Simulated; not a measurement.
# Hg2Cl2S2, a composed functional: a self-consistent calculation at fixed positions

Program: an electronic-structure code (development build), plane waves with its own PAW datasets. The cell is a known structure type with other elements put in, then strained and with its atoms displaced. It was generated, and needn't be a real material.

## Input

Lengths are in Å, energies in eV and positions fractional. Keys for the starting density, mixing and convergence are left out.

```yaml
crystal:
  lattice:
    - [5.970323, -0.060093, 0.010424]
    - [-0.041187, 4.225559, 0.072126]
    - [-0.179377, 0.149206, 8.639176]
  atoms:
    - { symbol: Hg, position: [0.03237, 0.248578, 0.198469] }
    - { symbol: Hg, position: [0.936357, 0.737215, 0.813512] }
    - { symbol: Cl, position: [0.718695, 0.242042, 0.046196] }
    - { symbol: Cl, position: [0.264144, 0.783364, 0.951047] }
    - { symbol: S, position: [0.347273, 0.211707, 0.374593] }
    - { symbol: S, position: [0.674023, 0.770299, 0.644978] }
kpoints:
  mp_grid: { grid: [3, 4, 2], shift: [0.5, 0.5, 0.0] }
magnetization:
  spin_polarized: false
scf:
  occupations: { method: gaussian, width: 0.0179 }
  lower_state_search: "off"
hamiltonian:
  pseudopotentials: { kind: paw }
  xc: { exchange: r2scan, correlation: pbe }
basis:
  ecutwfc: 500
```

## Result

- Free energy: -31629.4029 eV per cell, -5271.5672 eV per atom (its zero depends on the PAW datasets)
- Energy extrapolated to zero smearing: -31629.4012 eV per cell
- Valence electrons: 66
- k-points at the start of the run: 12
- Spin: not polarised

Electrons near each atom are the smooth valence density's integral over a sphere (radii in Å: Hg 1.40, Cl 1.28, S 1.32). The spheres may overlap, only waves up to 11 Å⁻¹ are summed, and the values aren't ionic charges.

| Atom | Electrons |
|---|---|
| Hg 1 | 18.60 |
| Hg 2 | 18.83 |
| Cl 3 | 6.27 |
| Cl 4 | 6.26 |
| S 5 | 4.98 |
| S 6 | 5.28 |

Long-wave Fourier components of the smooth valence density, as its integral over the cell times exp(-iG·r), in electrons:

| h k l | d, Å | Re | Im |
|---|---|---|---|
| 0 0 1 | 8.636 | 18.3 | 0.07 |
| 1 0 0 | 5.968 | 26.2 | 3.47 |
| 1 0 -1 | 4.953 | 24.1 | 2.47 |
| 1 0 1 | 4.868 | 0.94 | 0.56 |
| 0 0 2 | 4.318 | -16.0 | 1.98 |
| 0 1 0 | 4.223 | 1.60 | -0.06 |
| 0 1 1 | 3.846 | -35.6 | -0.06 |
| 0 1 -1 | 3.744 | 34.7 | 2.35 |
| 1 0 -2 | 3.530 | -25.0 | -3.02 |
| 1 -1 0 | 3.479 | 3.80 | -1.28 |
| 1 0 2 | 3.468 | -15.7 | -1.42 |
| 1 1 0 | 3.417 | -6.86 | -1.48 |
| 1 -1 -1 | 3.271 | -28.9 | -2.90 |
| 1 1 1 | 3.196 | -13.5 | -3.26 |

This state isn't known to be the ground state.
